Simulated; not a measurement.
# Nb3Mn3Si3, a composed functional: a self-consistent calculation at fixed positions

Program: an electronic-structure code (development build), plane waves with its own PAW datasets. The cell is a slab in vacuum. It was generated, and needn't be a real material.

## Input

Lengths are in Å, energies in eV and positions fractional. Keys for the starting density, mixing and convergence are left out.

```yaml
crystal:
  lattice:
    - [6.450718, 0.0, 0.0]
    - [-3.344752, -5.574839, 0.0]
    - [0.0, 0.0, 12.596989]
  atoms:
    - { symbol: Nb, position: [0.974102, 0.546332, 0.096161] }
    - { symbol: Nb, position: [0.435847, 0.435073, 0.064775] }
    - { symbol: Nb, position: [0.54751, 0.96455, 0.075269] }
    - { symbol: Mn, position: [0.013221, 0.246302, 0.204952] }
    - { symbol: Mn, position: [0.711125, 0.754463, 0.206494] }
    - { symbol: Mn, position: [0.278542, 0.020815, 0.205351] }
    - { symbol: Si, position: [0.669164, 0.354982, 0.211501] }
    - { symbol: Si, position: [0.329924, 0.681364, 0.209601] }
    - { symbol: Si, position: [0.938297, 0.933666, 0.053747] }
kpoints:
  mp_grid: { grid: [3, 3, 1], shift: [0.0, 0.0, 0.0] }
magnetization:
  spin_polarized: false
scf:
  occupations: { method: fermi_dirac }
  lower_state_search: "off"
hamiltonian:
  pseudopotentials: { kind: paw }
  xc: { exchange: { slater: 0.61, rpbe: 0.39 }, correlation: lyp }
basis:
  ecutwfc: 420
```

## Result

- Free energy: -26752.2733 eV per cell, -2972.4748 eV per atom (its zero depends on the PAW datasets)
- Energy extrapolated to zero smearing: -26751.9945 eV per cell
- Valence electrons: 96
- k-points at the start of the run: 5
- Spin: not polarised

Electrons near each atom are the smooth valence density's integral over a sphere (radii in Å: Nb 1.40, Mn 1.40, Si 1.40). The spheres may overlap, only waves up to 11 Å⁻¹ are summed, and the values aren't ionic charges.

| Atom | Electrons |
|---|---|
| Nb 1 | 11.55 |
| Nb 2 | 11.15 |
| Nb 3 | 11.36 |
| Mn 4 | 14.45 |
| Mn 5 | 14.76 |
| Mn 6 | 14.56 |
| Si 7 | 3.78 |
| Si 8 | 3.89 |
| Si 9 | 3.31 |

Long-wave Fourier components of the smooth valence density, as the integral over the cell of the density times exp(-iG·r), in electrons:

| h k l | d, Å | Re | Im |
|---|---|---|---|
| 0 0 1 | 12.597 | 50.1 | -68.4 |
| 0 0 2 | 6.298 | -20.0 | -53.9 |
| 1 -1 0 | 5.635 | 5.48 | 3.70 |
| 0 1 0 | 5.575 | 4.06 | 1.00 |
| 1 0 0 | 5.532 | -1.72 | 0.48 |
| 1 -1 1 | 5.144 | 2.16 | -4.26 |
| 1 -1 -1 | 5.144 | -3.31 | 7.57 |
| 0 1 1 | 5.098 | -2.20 | -5.17 |
| 0 1 -1 | 5.098 | -2.45 | 7.74 |
| 1 0 1 | 5.065 | -5.17 | -2.11 |
| 1 0 -1 | 5.065 | -4.84 | 3.89 |
| 1 -1 2 | 4.200 | -6.82 | -0.75 |
| 1 -1 -2 | 4.200 | -9.94 | -1.89 |
| 0 0 3 | 4.199 | -27.7 | -0.80 |

This state isn't known to be the ground state. Spin polarisation was switched off, and a magnetic state may lie much lower.
